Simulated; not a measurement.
# RbCd4P3, a composed functional: a self-consistent calculation at fixed positions

Program: an electronic-structure code (development build), plane waves with its own PAW datasets. The cell is a known structure type with other elements put in, at an estimated volume, with no exact symmetry. It was generated, and needn't be a real material.

## Input

Lengths are in Å, energies in eV and positions fractional. Keys for the starting density, mixing and convergence are left out.

```yaml
crystal:
  lattice:
    - [4.35615079, -0.00208917, 0.0085385]
    - [-0.00208917, 4.34064807, -0.00083507]
    - [0.02117924, -0.00207237, 10.76244127]
  atoms:
    - { symbol: Rb, position: [0.998076, 0.948097, 0.513887] }
    - { symbol: Cd, position: [0.050846, 0.603082, 0.152027] }
    - { symbol: Cd, position: [0.511147, 0.001939, 0.159186] }
    - { symbol: Cd, position: [0.9962, 0.456088, 0.845794] }
    - { symbol: Cd, position: [0.517195, 0.966929, 0.843833] }
    - { symbol: P, position: [0.432804, 0.506513, 0.325486] }
    - { symbol: P, position: [0.505226, 0.540623, 0.71987] }
    - { symbol: P, position: [0.027972, 0.037498, 0.00307] }
kpoints:
  mp_grid: { grid: [4, 4, 2], shift: [0.5, 0.5, 0.5] }
magnetization:
  spin_polarized: false
scf:
  occupations: { method: fermi_dirac, width: 0.1346 }
  lower_state_search: "off"
hamiltonian:
  pseudopotentials: { kind: paw }
  xc: { exchange: r2scan, correlation: pbesol }
basis:
  ecutwfc: 500
```

## Result

- Free energy: -38678.4534 eV per cell, -4834.8067 eV per atom (its zero depends on the PAW datasets)
- Energy extrapolated to zero smearing: -38678.4524 eV per cell
- Valence electrons: 104
- k-points at the start of the run: 16
- Spin: not polarised

Electrons near each atom are the smooth valence density's integral over a sphere (radii in Å: Rb 1.40, Cd 1.40, P 1.39). The spheres may overlap, only waves up to 11 Å⁻¹ are summed, and the values aren't ionic charges.

| Atom | Electrons |
|---|---|
| Rb 1 | 7.46 |
| Cd 2 | 18.82 |
| Cd 3 | 18.72 |
| Cd 4 | 18.84 |
| Cd 5 | 18.89 |
| P 6 | 4.29 |
| P 7 | 4.64 |
| P 8 | 4.66 |

Long-wave Fourier components of the smooth valence density, as its integral over the cell times exp(-iG·r), in electrons:

| h k l | d, Å | Re | Im |
|---|---|---|---|
| 0 0 1 | 10.762 | 36.4 | 0.95 |
| 0 0 2 | 5.381 | -21.3 | 0.52 |
| 1 0 0 | 4.356 | 2.15 | -3.52 |
| 0 1 0 | 4.341 | 5.85 | 10.7 |
| 1 0 1 | 4.043 | -6.58 | -0.29 |
| 1 0 -1 | 4.032 | 5.50 | -2.04 |
| 0 1 -1 | 4.026 | -6.90 | 4.55 |
| 0 1 1 | 4.025 | 8.33 | -0.43 |
| 0 0 3 | 3.587 | -56.7 | -0.29 |
| 1 0 2 | 3.392 | 7.81 | -0.84 |
| 1 0 -2 | 3.379 | 16.5 | 1.84 |
| 0 1 -2 | 3.379 | -1.80 | 1.91 |
| 0 1 2 | 3.378 | 16.9 | -6.26 |
| 1 -1 0 | 3.076 | -43.2 | 4.11 |

This state isn't known to be the ground state.
